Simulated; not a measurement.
# Fe2Cd4, a composed functional: a self-consistent calculation at fixed positions

Program: an electronic-structure code (development build), plane waves with its own PAW datasets. The cell is a known structure type with other elements put in, then strained and with its atoms displaced. It was generated, and needn't be a real material.

## Input

Lengths are in Å, energies in eV and positions fractional. Keys for the starting density, mixing and convergence are left out.

```yaml
crystal:
  lattice:
    - [5.968256, -0.066607, 0.120722]
    - [-0.066607, 5.9894, -0.034994]
    - [0.079933, -0.023171, 3.943257]
  atoms:
    - { symbol: Fe, position: [0.998305, 0.005704, 0.01209] }
    - { symbol: Fe, position: [0.490892, 0.493978, 0.507003] }
    - { symbol: Cd, position: [0.313477, 0.301749, 0.996389] }
    - { symbol: Cd, position: [0.208546, 0.806686, 0.504647] }
    - { symbol: Cd, position: [0.694997, 0.692068, 0.998764] }
    - { symbol: Cd, position: [0.791733, 0.200047, 0.500924] }
kpoints:
  mp_grid: { grid: [3, 3, 5], shift: [0.5, 0.5, 0.5] }
magnetization:
  spin_polarized: false
scf:
  occupations: { method: fermi_dirac }
  lower_state_search: "off"
hamiltonian:
  pseudopotentials: { kind: paw }
  xc: { exchange: { rpw86: 0.23, rpbe: 0.77 }, correlation: lyp }
basis:
  ecutwfc: 420
```

## Result

- Free energy: -42049.5821 eV per cell, -7008.2637 eV per atom (its zero depends on the PAW datasets)
- Energy extrapolated to zero smearing: -42049.3582 eV per cell
- Valence electrons: 112
- k-points at the start of the run: 23
- Spin: not polarised

Electrons near each atom are the smooth valence density's integral over a sphere (radii in Å: Fe 1.40, Cd 1.40). The spheres may overlap, only waves up to 11 Å⁻¹ are summed, and the values aren't ionic charges.

| Atom | Electrons |
|---|---|
| Fe 1 | 15.55 |
| Fe 2 | 15.68 |
| Cd 3 | 18.86 |
| Cd 4 | 18.79 |
| Cd 5 | 18.80 |
| Cd 6 | 18.80 |

Long-wave Fourier components of the smooth valence density, as its integral over the cell times exp(-iG·r), in electrons:

| h k l | d, Å | Re | Im |
|---|---|---|---|
| 0 1 0 | 5.988 | -0.33 | -1.55 |
| 1 0 0 | 5.963 | -3.73 | -0.34 |
| 1 -1 0 | 4.273 | 32.4 | -1.15 |
| 1 1 0 | 4.180 | 34.4 | 0.40 |
| 0 0 1 | 3.941 | -0.04 | 0.61 |
| 1 0 1 | 3.350 | 6.91 | -0.40 |
| 0 1 -1 | 3.309 | 5.17 | 1.49 |
| 0 1 1 | 3.275 | 4.91 | -1.37 |
| 1 0 -1 | 3.228 | 5.71 | 2.56 |
| 0 2 0 | 2.994 | -18.9 | 0.14 |
| 2 0 0 | 2.982 | -20.1 | 2.63 |
| 1 -1 1 | 2.951 | 48.7 | -0.80 |
| 1 1 1 | 2.897 | -46.1 | -0.83 |
| 1 -1 -1 | 2.845 | 47.0 | -0.14 |

This state isn't known to be the ground state.
